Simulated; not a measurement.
# Se6B2Tl2, RPBE: a self-consistent calculation at fixed positions

Program: an electronic-structure code (development build), plane waves with its own PAW datasets. The cell is strained, with displaced atoms. It was generated, and needn't be a real material.

## Input

Lengths are in Å, energies in eV and positions fractional. Keys for the starting density, mixing and convergence are left out.

```yaml
crystal:
  lattice:
    - [-2.889203, -0.087685, 6.413608]
    - [6.253927, -0.049885, -0.002271]
    - [1.633381, 6.024972, 3.101409]
  atoms:
    - { symbol: Se, position: [0.094547, 0.110801, 0.845494] }
    - { symbol: Se, position: [0.923574, 0.453839, 0.132171] }
    - { symbol: B, position: [0.723963, 0.796721, 0.036559] }
    - { symbol: B, position: [0.777414, 0.37228, 0.947671] }
    - { symbol: Se, position: [0.52254, 0.96908, 0.109366] }
    - { symbol: Se, position: [0.611842, 0.561838, 0.896692] }
    - { symbol: Se, position: [0.692895, 0.592591, 0.338565] }
    - { symbol: Se, position: [0.031156, 0.414464, 0.669152] }
    - { symbol: Tl, position: [0.12044, 0.08369, 0.3444] }
    - { symbol: Tl, position: [0.45157, 0.915811, 0.658225] }
kpoints:
  mp_grid: { grid: [3, 4, 3], shift: [0.5, 0.0, 0.5] }
magnetization:
  spin_polarized: false
scf:
  occupations: { method: cold, width: 0.0287 }
  lower_state_search: "off"
hamiltonian:
  pseudopotentials: { kind: paw }
  xc: rpbe
total_charge: 1
basis:
  ecutwfc: 420
```

## Result

- Free energy: -56092.0403 eV per cell, -5609.2040 eV per atom (its zero depends on the PAW datasets)
- Energy extrapolated to zero smearing: -56092.0405 eV per cell
- Valence electrons: 127
- k-points at the start of the run: 19
- Spin: not polarised

Electrons near each atom are the smooth valence density's integral over a sphere (radii in Å: Se 1.40, B 1.15, Tl 1.40). The spheres may overlap, only waves up to 11 Å⁻¹ are summed, and the values aren't ionic charges.

| Atom | Electrons |
|---|---|
| Se 1 | 14.98 |
| Se 2 | 15.13 |
| B 3 | 2.86 |
| B 4 | 3.08 |
| Se 5 | 15.03 |
| Se 6 | 15.24 |
| Se 7 | 14.96 |
| Se 8 | 15.05 |
| Tl 9 | 11.10 |
| Tl 10 | 11.12 |

Long-wave Fourier components of the smooth valence density, as its integral over the cell times exp(-iG·r), in electrons:

| h k l | d, Å | Re | Im |
|---|---|---|---|
| 0 0 1 | 6.090 | 18.5 | 1.50 |
| 1 0 0 | 5.754 | 5.90 | 14.5 |
| 1 0 1 | 5.594 | 9.75 | 17.8 |
| 1 -1 0 | 5.539 | 1.36 | -0.16 |
| 0 1 0 | 5.220 | -8.50 | -3.81 |
| 0 1 1 | 5.106 | 6.61 | -0.37 |
| 1 -1 -1 | 4.101 | 12.7 | -3.32 |
| 1 -1 1 | 4.094 | -16.1 | 1.13 |
| 1 1 1 | 3.589 | 1.19 | 0.19 |
| 1 0 -1 | 3.485 | -20.8 | 5.04 |
| 1 0 2 | 3.378 | -15.8 | 6.40 |
| 2 -1 0 | 3.354 | 13.2 | 6.43 |
| 0 1 -1 | 3.353 | -7.46 | -2.15 |
| 2 -1 1 | 3.319 | -16.1 | -12.0 |

This state isn't known to be the ground state.
